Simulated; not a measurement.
# Al2S8P2, r2SCAN: a self-consistent calculation at fixed positions

Program: an electronic-structure code (development build), plane waves with its own PAW datasets. The cell is strained, with displaced atoms. It was generated, and needn't be a real material.

## Input

Lengths are in Å, energies in eV and positions fractional. Keys for the starting density, mixing and convergence are left out.

```yaml
crystal:
  lattice:
    - [5.667243, -0.008785, -0.034419]
    - [-0.008879, 5.865273, 0.005625]
    - [-0.055525, 0.008978, 9.208327]
  atoms:
    - { symbol: Al, position: [0.50321, 0.002544, 0.497074] }
    - { symbol: S, position: [0.192235, 0.25547, 0.132565] }
    - { symbol: S, position: [0.808218, 0.730759, 0.118522] }
    - { symbol: S, position: [0.20465, 0.734272, 0.868272] }
    - { symbol: S, position: [0.794237, 0.259297, 0.868901] }
    - { symbol: Al, position: [0.986537, 0.98959, 0.003051] }
    - { symbol: S, position: [0.737403, 0.791702, 0.635277] }
    - { symbol: S, position: [0.269586, 0.205161, 0.640096] }
    - { symbol: S, position: [0.737606, 0.198365, 0.375716] }
    - { symbol: S, position: [0.251279, 0.802258, 0.370498] }
    - { symbol: P, position: [0.995251, 0.510703, 0.995162] }
    - { symbol: P, position: [0.996379, 0.000728, 0.502774] }
kpoints:
  mp_grid: { grid: [3, 3, 2], shift: [0.0, 0.5, 0.5] }
magnetization:
  spin_polarized: false
scf:
  occupations: { method: fermi_dirac }
  lower_state_search: "off"
hamiltonian:
  pseudopotentials: { kind: paw }
  xc: r2scan
basis:
  ecutwfc: 500
```

## Result

- Free energy: -9851.7543 eV per cell, -820.9795 eV per atom (its zero depends on the PAW datasets)
- Energy extrapolated to zero smearing: -9851.7541 eV per cell
- Valence electrons: 64
- k-points at the start of the run: 9
- Spin: not polarised

Electrons near each atom are the smooth valence density's integral over a sphere (radii in Å: Al 1.40, S 1.32, P 1.39). The spheres may overlap, only waves up to 11 Å⁻¹ are summed, and the values aren't ionic charges.

| Atom | Electrons |
|---|---|
| Al 1 | 2.98 |
| S 2 | 5.33 |
| S 3 | 5.58 |
| S 4 | 5.38 |
| S 5 | 5.36 |
| Al 6 | 2.61 |
| S 7 | 5.31 |
| S 8 | 5.27 |
| S 9 | 5.43 |
| S 10 | 5.36 |
| P 11 | 5.10 |
| P 12 | 4.63 |

Long-wave Fourier components of the smooth valence density, as the integral over the cell of the density times exp(-iG·r), in electrons:

| h k l | d, Å | Re | Im |
|---|---|---|---|
| 0 0 1 | 9.208 | 0.39 | 0.94 |
| 0 1 0 | 5.865 | 7.80 | 0.20 |
| 1 0 0 | 5.667 | 11.8 | 0.32 |
| 0 1 1 | 4.951 | -11.1 | 0.18 |
| 0 1 -1 | 4.943 | -10.7 | 0.88 |
| 1 0 -1 | 4.852 | 7.94 | 0.83 |
| 1 0 1 | 4.800 | 7.22 | -0.53 |
| 0 0 2 | 4.604 | 6.78 | 0.14 |
| 1 -1 0 | 4.082 | -0.90 | -0.86 |
| 1 1 0 | 4.069 | -0.70 | 0.57 |
| 1 -1 -1 | 3.745 | -2.23 | -0.47 |
| 1 1 -1 | 3.732 | -2.76 | 0.24 |
| 1 -1 1 | 3.718 | -2.59 | -0.11 |
| 1 1 1 | 3.712 | -3.36 | -0.51 |

This state isn't known to be the ground state.
